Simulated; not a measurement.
# S4F8Ir4, r2SCAN: a self-consistent calculation at fixed positions

Program: an electronic-structure code (development build), plane waves with its own PAW datasets. The cell is a known structure type with other elements put in, at an estimated volume. It was generated, and needn't be a real material.

## Input

Lengths are in Å, energies in eV and positions fractional. Keys for the starting density, mixing and convergence are left out.

```yaml
crystal:
  lattice:
    - [7.98656, 0.0, 0.0]
    - [0.0, 4.988223, 0.0]
    - [0.0, 0.0, 6.437869]
  atoms:
    - { symbol: S, position: [0.444, 0.75, 0.195] }
    - { symbol: S, position: [0.056, 0.25, 0.695] }
    - { symbol: S, position: [0.944, 0.75, 0.305] }
    - { symbol: S, position: [0.556, 0.25, 0.805] }
    - { symbol: F, position: [0.318, 0.75, 0.039] }
    - { symbol: F, position: [0.182, 0.25, 0.539] }
    - { symbol: F, position: [0.818, 0.75, 0.461] }
    - { symbol: F, position: [0.682, 0.25, 0.961] }
    - { symbol: F, position: [0.089, 0.75, 0.403] }
    - { symbol: F, position: [0.411, 0.25, 0.903] }
    - { symbol: F, position: [0.589, 0.75, 0.097] }
    - { symbol: F, position: [0.911, 0.25, 0.597] }
    - { symbol: Ir, position: [0.179, 0.25, 0.157] }
    - { symbol: Ir, position: [0.321, 0.75, 0.657] }
    - { symbol: Ir, position: [0.679, 0.25, 0.343] }
    - { symbol: Ir, position: [0.821, 0.75, 0.843] }
kpoints:
  mp_grid: { grid: [3, 4, 3], shift: [0.0, 0.0, 0.0] }
magnetization:
  spin_polarized: false
scf:
  occupations: { method: fermi_dirac }
  lower_state_search: "off"
hamiltonian:
  pseudopotentials: { kind: paw }
  xc: r2scan
basis:
  ecutwfc: 500
```

## Result

- Free energy: -57843.0412 eV per cell, -3615.1901 eV per atom (its zero depends on the PAW datasets)
- Energy extrapolated to zero smearing: -57842.6654 eV per cell
- Valence electrons: 148
- k-points at the start of the run: 12
- Spin: not polarised

Electrons near each atom are the smooth valence density's integral over a sphere (radii in Å: S 1.32, F 0.96, Ir 1.40). The spheres may overlap, only waves up to 11 Å⁻¹ are summed, and the values aren't ionic charges.

| Atom | Electrons |
|---|---|
| S 1 | 9.32 |
| S 2 | 9.32 |
| S 3 | 9.32 |
| S 4 | 9.32 |
| F 5 | 7.01 |
| F 6 | 7.01 |
| F 7 | 7.01 |
| F 8 | 7.01 |
| F 9 | 7.14 |
| F 10 | 7.14 |
| F 11 | 7.14 |
| F 12 | 7.14 |
| Ir 13 | 15.56 |
| Ir 14 | 15.56 |
| Ir 15 | 15.56 |
| Ir 16 | 15.56 |

Long-wave Fourier components of the smooth valence density, as its integral over the cell times exp(-iG·r), in electrons:

| h k l | d, Å | Re | Im |
|---|---|---|---|
| 1 0 1 | 5.012 | -19.1 | 0.00 |
| 1 0 -1 | 5.012 | -19.1 | 0.00 |
| 2 0 0 | 3.993 | -25.6 | 0.00 |
| 0 1 1 | 3.943 | -9.10 | 0.00 |
| 0 1 -1 | 3.943 | 9.10 | 0.00 |
| 1 1 1 | 3.536 | -11.3 | 0.00 |
| 1 1 -1 | 3.536 | -11.3 | 0.00 |
| 1 -1 1 | 3.536 | 11.3 | 0.00 |
| 1 -1 -1 | 3.536 | 11.3 | 0.00 |
| 2 0 1 | 3.393 | -28.9 | 0.00 |
| 2 0 -1 | 3.393 | 28.9 | 0.00 |
| 0 0 2 | 3.219 | 0.83 | 0.00 |
| 2 1 0 | 3.117 | -35.9 | 0.00 |
| 2 -1 0 | 3.117 | 35.9 | 0.00 |

This state isn't known to be the ground state.
